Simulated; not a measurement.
# Rh5Y, r2SCAN with spin-orbit coupling: a self-consistent calculation at fixed positions

Program: an electronic-structure code (development build), plane waves with its own PAW datasets. The cell matches entry 1523668 of the Crystallography Open Database, at 1.015 times its volume per atom.

## Input

Lengths are in Å, energies in eV and positions fractional. Keys for the starting density, mixing and convergence are left out.

```yaml
crystal:
  lattice:
    - [5.166873, 0.0, 0.0]
    - [-2.583437, 4.474647, 0.0]
    - [0.0, 0.0, 4.315611]
  atoms:
    - { symbol: Rh, position: [0.3333, 0.6667, 0.0], spin: 1, spin_axis: [0.0, 0.0, 1.0] }
    - { symbol: Rh, position: [0.6666, 0.3333, 0.0], spin: 1, spin_axis: [0.0, 0.0, 1.0] }
    - { symbol: "Y", position: [0.0, 0.0, 0.0] }
    - { symbol: Rh, position: [0.5, 0.0, 0.5], spin: 1, spin_axis: [0.0, 0.0, 1.0] }
    - { symbol: Rh, position: [0.5, 0.5, 0.5], spin: 1, spin_axis: [0.0, 0.0, 1.0] }
    - { symbol: Rh, position: [0.0, 0.5, 0.5], spin: 1, spin_axis: [0.0, 0.0, 1.0] }
kpoints:
  mp_grid: { grid: [4, 4, 4], shift: [0.0, 0.0, 0.5] }
magnetization:
  noncollinear: true
  spin_orbit: true
scf:
  occupations: { method: gaussian, width: 0.1847 }
hamiltonian:
  pseudopotentials: { kind: paw_fr }
  xc: r2scan
basis:
  ecutwfc: 500
```

## Result

- Free energy: -35899.0198 eV per cell, -5983.1700 eV per atom (its zero depends on the PAW datasets)
- Energy extrapolated to zero smearing: -35898.9647 eV per cell
- Valence electrons: 96
- k-points at the start of the run: 20
- Spin: spinor wavefunctions, with every site's spin moment under 0.01 μB

Electrons near each atom are the smooth valence density's integral over a sphere (radii in Å: Rh 1.40, Y 1.40). The spheres may overlap, only waves up to 11 Å⁻¹ are summed, and the values aren't ionic charges.

| Atom | Electrons |
|---|---|
| Rh 1 | 16.45 |
| Rh 2 | 16.45 |
| Y 3 | 8.79 |
| Rh 4 | 16.48 |
| Rh 5 | 16.48 |
| Rh 6 | 16.48 |

Long-wave Fourier components of the smooth valence density, as its integral over the cell times exp(-iG·r), in electrons:

| h k l | d, Å | Re | Im |
|---|---|---|---|
| 0 1 0 | 4.475 | -19.8 | 0.00 |
| 1 0 0 | 4.475 | -19.8 | 0.00 |
| 1 -1 0 | 4.475 | -19.8 | 0.00 |
| 0 0 1 | 4.316 | -6.03 | 0.00 |
| 0 1 1 | 3.106 | 5.34 | 0.00 |
| 0 1 -1 | 3.106 | 5.34 | 0.00 |
| 1 0 1 | 3.106 | 5.34 | 0.00 |
| 1 0 -1 | 3.106 | 5.34 | 0.00 |
| 1 -1 1 | 3.106 | 5.34 | 0.00 |
| 1 -1 -1 | 3.106 | 5.34 | 0.00 |
| 1 1 0 | 2.583 | 13.4 | 0.01 |
| 1 -2 0 | 2.583 | 13.4 | 0.01 |
| 2 -1 0 | 2.583 | 13.4 | 0.01 |
| 0 2 0 | 2.237 | 19.0 | 0.00 |

This state isn't known to be the ground state.
